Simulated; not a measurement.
# VTlIn2, a composed functional: a self-consistent calculation at fixed positions

Program: an electronic-structure code (development build), plane waves with its own PAW datasets. The cell is a known structure type with other elements put in, at an estimated volume. It was generated, and needn't be a real material.

## Input

Lengths are in Å, energies in eV and positions fractional. Keys for the starting density, mixing and convergence are left out.

```yaml
crystal:
  lattice:
    - [1.833284, 3.175338, 0.0]
    - [-1.833284, 3.175338, 0.0]
    - [0.0, 0.0, 6.850295]
  atoms:
    - { symbol: V, position: [0.0, 0.0, 0.0], spin: 2.0 }
    - { symbol: Tl, position: [0.0, 0.0, 0.5] }
    - { symbol: In, position: [0.3333, 0.3334, 0.245] }
    - { symbol: In, position: [0.6667, 0.6666, 0.755] }
kpoints:
  mp_grid: { grid: [3, 3, 2], shift: [0, 0, 0] }
magnetization:
  spin_polarized: true
scf:
  occupations: { method: fermi_dirac }
hamiltonian:
  pseudopotentials: { kind: paw }
  xc:
    exchange: pbe
    correlation: pbe
    exx: { coeff: 0.278, omega: 0.164 }
basis:
  ecutwfc: 420
```

## Result

The hybrid ran on the mesh above. Its free energy and density were then corrected to a 6×6×3 mesh, by adding the change that a PBE run showed between the two meshes.

- Free energy: -25560.8870 eV per cell, -6390.2217 eV per atom (its zero depends on the PAW datasets)
- Valence electrons: 52
- k-points at the start of the run: 8
- Spin: collinear
- Total spin moment of the cell: about 2.8 μB

Electrons near each atom are the smooth valence density's integral over a sphere (radii in Å: V 1.40, Tl 1.40, In 1.40). The spheres may overlap, only waves up to 11 Å⁻¹ are summed, and the values aren't ionic charges. The spin moments are the program's own, from other spheres that don't overlap.

| Atom | Electrons | Spin moment, μB |
|---|---|---|
| V 1 | 12.12 | 2.70 |
| Tl 2 | 11.65 | 0.01 |
| In 3 | 11.74 | -0.02 |
| In 4 | 11.74 | -0.02 |

Long-wave Fourier components of the smooth valence density, as its integral over the cell times exp(-iG·r), in electrons:

| h k l | d, Å | Re | Im |
|---|---|---|---|
| 0 0 1 | 6.850 | 1.24 | 0.00 |
| 0 0 2 | 3.425 | 0.27 | 0.00 |
| 0 1 0 | 3.175 | 8.08 | 0.00 |
| 1 0 0 | 3.175 | 8.08 | 0.00 |
| 1 1 0 | 3.175 | 8.08 | 0.00 |
| 0 1 1 | 2.881 | -11.3 | 0.00 |
| 0 1 -1 | 2.881 | 13.8 | 0.00 |
| 1 0 1 | 2.881 | -11.3 | 0.00 |
| 1 0 -1 | 2.881 | 13.8 | 0.00 |
| 1 1 1 | 2.881 | 13.8 | 0.00 |
| 1 1 -1 | 2.881 | -11.3 | 0.00 |
| 0 1 2 | 2.329 | 16.8 | 0.00 |
| 0 1 -2 | 2.329 | 18.1 | 0.00 |
| 1 0 2 | 2.329 | 16.8 | 0.00 |

This state isn't known to be the ground state.
